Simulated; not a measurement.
# P5Mg2Si2, r2SCANh: a self-consistent calculation at fixed positions

Program: an electronic-structure code (development build), plane waves with its own PAW datasets. The cell is a crystal's, with a point defect. It was generated, and needn't be a real material.

## Input

Lengths are in Å, energies in eV and positions fractional. Keys for the starting density, mixing and convergence are left out.

```yaml
crystal:
  lattice:
    - [2.966666, 4.866421, 0.058121]
    - [-2.636224, 4.67564, 0.037857]
    - [-0.09099, -3.128297, 5.097855]
  atoms:
    - { symbol: P, position: [0.557148, 0.940251, 0.717013] }
    - { symbol: P, position: [0.209222, 0.568835, 0.733551] }
    - { symbol: P, position: [0.947143, 0.210325, 0.740795] }
    - { symbol: P, position: [0.425792, 0.065138, 0.282348] }
    - { symbol: P, position: [0.797119, 0.437232, 0.283686] }
    - { symbol: Mg, position: [0.345748, 0.360333, 0.060917] }
    - { symbol: Mg, position: [0.644309, 0.660661, 0.934151] }
    - { symbol: Si, position: [0.164228, 0.161455, 0.468337] }
    - { symbol: Si, position: [0.836901, 0.852272, 0.522552] }
kpoints:
  mp_grid: { grid: [2, 3, 2], shift: [0, 0, 0] }
magnetization:
  spin_polarized: false
scf:
  occupations: { method: gaussian, width: 0.1142 }
hamiltonian:
  pseudopotentials: { kind: paw }
  xc: r2scanh
basis:
  ecutwfc: 500
```

## Result

The hybrid ran on the mesh above. Its free energy and density were then corrected to a 4×4×4 mesh, by adding the change that an r2SCAN run showed between the two meshes.

- Free energy: -8918.8869 eV per cell, -990.9874 eV per atom (its zero depends on the PAW datasets)
- Valence electrons: 53
- k-points at the start of the run: 8
- Spin: not polarised

Electrons near each atom are the smooth valence density's integral over a sphere (radii in Å: P 1.39, Mg 1.40, Si 1.40). The spheres may overlap, only waves up to 11 Å⁻¹ are summed, and the values aren't ionic charges.

| Atom | Electrons |
|---|---|
| P 1 | 5.08 |
| P 2 | 5.06 |
| P 3 | 5.00 |
| P 4 | 5.18 |
| P 5 | 5.09 |
| Mg 6 | 9.56 |
| Mg 7 | 9.71 |
| Si 8 | 4.81 |
| Si 9 | 4.83 |

Long-wave Fourier components of the smooth valence density, as its integral over the cell times exp(-iG·r), in electrons:

| h k l | d, Å | Re | Im |
|---|---|---|---|
| 0 0 1 | 5.129 | 7.98 | 3.87 |
| 1 0 0 | 4.755 | -8.77 | 0.42 |
| 1 1 -1 | 4.524 | -3.30 | -1.22 |
| 0 1 0 | 4.487 | -6.36 | -2.69 |
| 1 0 -1 | 4.147 | -6.93 | -2.98 |
| 1 1 0 | 4.086 | -10.1 | -2.56 |
| 0 1 -1 | 3.993 | -3.69 | -0.02 |
| 1 0 1 | 3.067 | -11.9 | 0.93 |
| 0 1 1 | 2.979 | -14.9 | 1.24 |
| 1 1 -2 | 2.964 | -13.1 | 2.77 |
| 2 1 -1 | 2.846 | 12.8 | -1.86 |
| 1 -1 0 | 2.796 | 11.3 | 2.85 |
| 1 2 -1 | 2.683 | 11.3 | -0.69 |
| 1 1 1 | 2.608 | 0.44 | 1.05 |

This state isn't known to be the ground state.
